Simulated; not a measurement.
# Mg4Ba2Ge4, a composed functional: a self-consistent calculation at fixed positions

Program: an electronic-structure code (development build), plane waves with its own PAW datasets. The cell is a crystal's, with a point defect. It was generated, and needn't be a real material.

## Input

Lengths are in Å, energies in eV and positions fractional. Keys for the starting density, mixing and convergence are left out.

```yaml
crystal:
  lattice:
    - [-2.248934, 7.082909, 5.632116]
    - [4.702816, 0.025459, 0.052994]
    - [2.299852, 2.339958, -5.585147]
  atoms:
    - { symbol: Mg, position: [0.367154, 0.244018, 0.866595] }
    - { symbol: Ba, position: [0.867291, 0.250837, 0.374493] }
    - { symbol: Mg, position: [0.121278, 0.745274, 0.616295] }
    - { symbol: Mg, position: [0.627252, 0.775615, 0.116955] }
    - { symbol: Ge, position: [0.19708, 0.38562, 0.429325] }
    - { symbol: Ge, position: [0.688471, 0.362239, 0.923213] }
    - { symbol: Ge, position: [0.306092, 0.608337, 0.100117] }
    - { symbol: Ge, position: [0.807848, 0.632139, 0.57236] }
    - { symbol: Mg, position: [0.992087, 0.013354, 0.968717] }
    - { symbol: Ba, position: [0.496803, 0.992643, 0.492732] }
kpoints:
  mp_grid: { grid: [2, 4, 3], shift: [0.0, 0.5, 0.5] }
magnetization:
  spin_polarized: false
scf:
  occupations: { method: fermi_dirac }
  lower_state_search: "off"
hamiltonian:
  pseudopotentials: { kind: paw }
  xc: { exchange: r2scan, correlation: pbesol }
basis:
  ecutwfc: 500
```

## Result

- Free energy: -36896.0550 eV per cell, -3689.6055 eV per atom (its zero depends on the PAW datasets)
- Energy extrapolated to zero smearing: -36895.9879 eV per cell
- Valence electrons: 116
- k-points at the start of the run: 12
- Spin: not polarised

Electrons near each atom are the smooth valence density's integral over a sphere (radii in Å: Mg 1.40, Ba 1.40, Ge 1.40). The spheres may overlap, only waves up to 11 Å⁻¹ are summed, and the values aren't ionic charges.

| Atom | Electrons |
|---|---|
| Mg 1 | 8.89 |
| Ba 2 | 7.70 |
| Mg 3 | 8.90 |
| Mg 4 | 8.99 |
| Ge 5 | 13.09 |
| Ge 6 | 13.03 |
| Ge 7 | 12.94 |
| Ge 8 | 13.12 |
| Mg 9 | 8.57 |
| Ba 10 | 7.39 |

Long-wave Fourier components of the smooth valence density, as the integral over the cell of the density times exp(-iG·r), in electrons:

| h k l | d, Å | Re | Im |
|---|---|---|---|
| 1 0 0 | 8.721 | 0.00 | -0.34 |
| 0 0 1 | 5.838 | 0.83 | 1.34 |
| 1 0 -1 | 5.622 | -10.7 | -0.51 |
| 0 1 0 | 4.373 | -18.1 | 1.23 |
| 2 0 0 | 4.361 | -22.4 | -1.40 |
| 1 0 1 | 4.330 | -21.5 | 6.20 |
| 1 -1 -1 | 4.303 | -23.4 | 0.66 |
| 0 1 1 | 4.134 | 8.29 | -2.58 |
| 1 -1 0 | 4.130 | 3.82 | 1.11 |
| 2 0 -1 | 4.075 | 3.86 | -2.35 |
| 1 1 0 | 3.720 | -0.57 | 6.06 |
| 2 -1 -1 | 3.633 | 1.10 | 1.58 |
| 1 1 1 | 3.346 | 26.0 | -0.29 |
| 2 -1 0 | 3.310 | 25.8 | -1.30 |

This state isn't known to be the ground state.
